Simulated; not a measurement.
# PrCuGa3, revPBE: a self-consistent calculation at fixed positions

Program: an electronic-structure code (development build), plane waves with its own PAW datasets. The cell is strained, with displaced atoms. It was generated, and needn't be a real material.

## Input

Lengths are in Å, energies in eV and positions fractional. Keys for the starting density, mixing and convergence are left out.

```yaml
crystal:
  lattice:
    - [0.033623, 4.217223, 0.015024]
    - [4.223824, 0.033623, 0.02631]
    - [2.095943, 2.106704, -5.327543]
  atoms:
    - { symbol: Pr, position: [0.145783, 0.157142, 0.706496] }
    - { symbol: Cu, position: [0.512125, 0.546195, 0.959338] }
    - { symbol: Ga, position: [0.922092, 0.413046, 0.226433] }
    - { symbol: Ga, position: [0.32835, 0.924385, 0.223502] }
    - { symbol: Ga, position: [0.70513, 0.769668, 0.550325] }
kpoints:
  mp_grid: { grid: [5, 5, 4], shift: [0.5, 0.5, 0.0] }
magnetization:
  spin_polarized: false
scf:
  occupations: { method: methfessel_paxton, width: 0.0104 }
  lower_state_search: "off"
hamiltonian:
  pseudopotentials: { kind: paw }
  xc: revpbe
basis:
  ecutwfc: 420
```

## Result

- Free energy: -24932.6521 eV per cell, -4986.5304 eV per atom (its zero depends on the PAW datasets)
- Energy extrapolated to zero smearing: -24932.6520 eV per cell
- Valence electrons: 71
- k-points at the start of the run: 51
- Spin: not polarised

Electrons near each atom are the smooth valence density's integral over a sphere (radii in Å: Pr 1.40, Cu 1.40, Ga 1.40). The spheres may overlap, only waves up to 11 Å⁻¹ are summed, and the values aren't ionic charges.

| Atom | Electrons |
|---|---|
| Pr 1 | 10.39 |
| Cu 2 | 18.82 |
| Ga 3 | 12.10 |
| Ga 4 | 12.10 |
| Ga 5 | 12.33 |

Long-wave Fourier components of the smooth valence density, as its integral over the cell times exp(-iG·r), in electrons:

| h k l | d, Å | Re | Im |
|---|---|---|---|
| 0 0 1 | 5.348 | 6.89 | -5.23 |
| 0 1 0 | 3.945 | -9.61 | 7.87 |
| 1 0 0 | 3.932 | -10.1 | 0.84 |
| 1 0 1 | 3.914 | -15.3 | -12.1 |
| 0 1 1 | 3.912 | -16.0 | -3.34 |
| 1 1 1 | 3.008 | 11.5 | -1.28 |
| 1 -1 0 | 2.961 | 11.3 | 2.40 |
| 0 1 -1 | 2.741 | -14.1 | -2.43 |
| 1 0 -1 | 2.732 | -8.85 | -1.52 |
| 1 0 2 | 2.713 | -18.7 | 6.29 |
| 0 1 2 | 2.708 | -12.1 | 5.38 |
| 0 0 2 | 2.674 | -1.22 | -5.97 |
| 1 1 0 | 2.637 | -1.52 | -26.2 |
| 1 1 2 | 2.607 | 4.41 | 26.1 |

This state isn't known to be the ground state.
